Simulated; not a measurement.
# Nb4Pt4Si4, r2SCAN: a self-consistent calculation at fixed positions

Program: an electronic-structure code (development build), plane waves with its own PAW datasets. The cell matches entry 1522281 of the Crystallography Open Database, at 0.987 times its volume per atom.

## Input

Lengths are in Å, energies in eV and positions fractional. Keys for the starting density, mixing and convergence are left out.

```yaml
crystal:
  lattice:
    - [6.382144, 0.0, 0.0]
    - [0.0, 3.79982, 0.0]
    - [0.0, 0.0, 7.322891]
  atoms:
    - { symbol: Nb, position: [0.0264, 0.25, 0.1687] }
    - { symbol: Nb, position: [0.4736, 0.75, 0.6687] }
    - { symbol: Nb, position: [0.5264, 0.25, 0.3313] }
    - { symbol: Nb, position: [0.9736, 0.75, 0.8313] }
    - { symbol: Pt, position: [0.1506, 0.25, 0.5637] }
    - { symbol: Pt, position: [0.3494, 0.75, 0.0637] }
    - { symbol: Pt, position: [0.6506, 0.25, 0.9363] }
    - { symbol: Pt, position: [0.8494, 0.75, 0.4363] }
    - { symbol: Si, position: [0.7706, 0.25, 0.6308] }
    - { symbol: Si, position: [0.7294, 0.75, 0.1308] }
    - { symbol: Si, position: [0.2706, 0.25, 0.8692] }
    - { symbol: Si, position: [0.2294, 0.75, 0.3692] }
kpoints:
  mp_grid: { grid: [3, 5, 3], shift: [0.0, 0.0, 0.5] }
magnetization:
  spin_polarized: false
scf:
  occupations: { method: fermi_dirac, width: 0.0229 }
  lower_state_search: "off"
hamiltonian:
  pseudopotentials: { kind: paw }
  xc: r2scan
basis:
  ecutwfc: 500
```

## Result

- Free energy: -70968.1356 eV per cell, -5914.0113 eV per atom (its zero depends on the PAW datasets)
- Energy extrapolated to zero smearing: -70968.1287 eV per cell
- Valence electrons: 140
- k-points at the start of the run: 12
- Spin: not polarised

Electrons near each atom are the smooth valence density's integral over a sphere (radii in Å: Nb 1.40, Pt 1.40, Si 1.40). The spheres may overlap, only waves up to 11 Å⁻¹ are summed, and the values aren't ionic charges.

| Atom | Electrons |
|---|---|
| Nb 1 | 11.36 |
| Nb 2 | 11.36 |
| Nb 3 | 11.36 |
| Nb 4 | 11.36 |
| Pt 5 | 17.46 |
| Pt 6 | 17.46 |
| Pt 7 | 17.46 |
| Pt 8 | 17.46 |
| Si 9 | 4.15 |
| Si 10 | 4.15 |
| Si 11 | 4.15 |
| Si 12 | 4.15 |

Long-wave Fourier components of the smooth valence density, as its integral over the cell times exp(-iG·r), in electrons:

| h k l | d, Å | Re | Im |
|---|---|---|---|
| 1 0 1 | 4.811 | -13.2 | 0.00 |
| 1 0 -1 | 4.811 | -13.2 | 0.00 |
| 0 0 2 | 3.661 | 17.9 | 0.00 |
| 0 1 1 | 3.373 | -3.63 | 0.00 |
| 0 1 -1 | 3.373 | 3.63 | 0.00 |
| 2 0 0 | 3.191 | 7.76 | 0.00 |
| 1 0 2 | 3.176 | -25.7 | 0.00 |
| 1 0 -2 | 3.176 | 25.7 | 0.00 |
| 1 1 1 | 2.982 | 27.2 | 0.00 |
| 1 1 -1 | 2.982 | 27.2 | 0.00 |
| 1 -1 1 | 2.982 | -27.2 | 0.00 |
| 1 -1 -1 | 2.982 | -27.2 | 0.00 |
| 2 0 1 | 2.925 | 7.52 | 0.00 |
| 2 0 -1 | 2.925 | -7.52 | 0.00 |

This state isn't known to be the ground state.
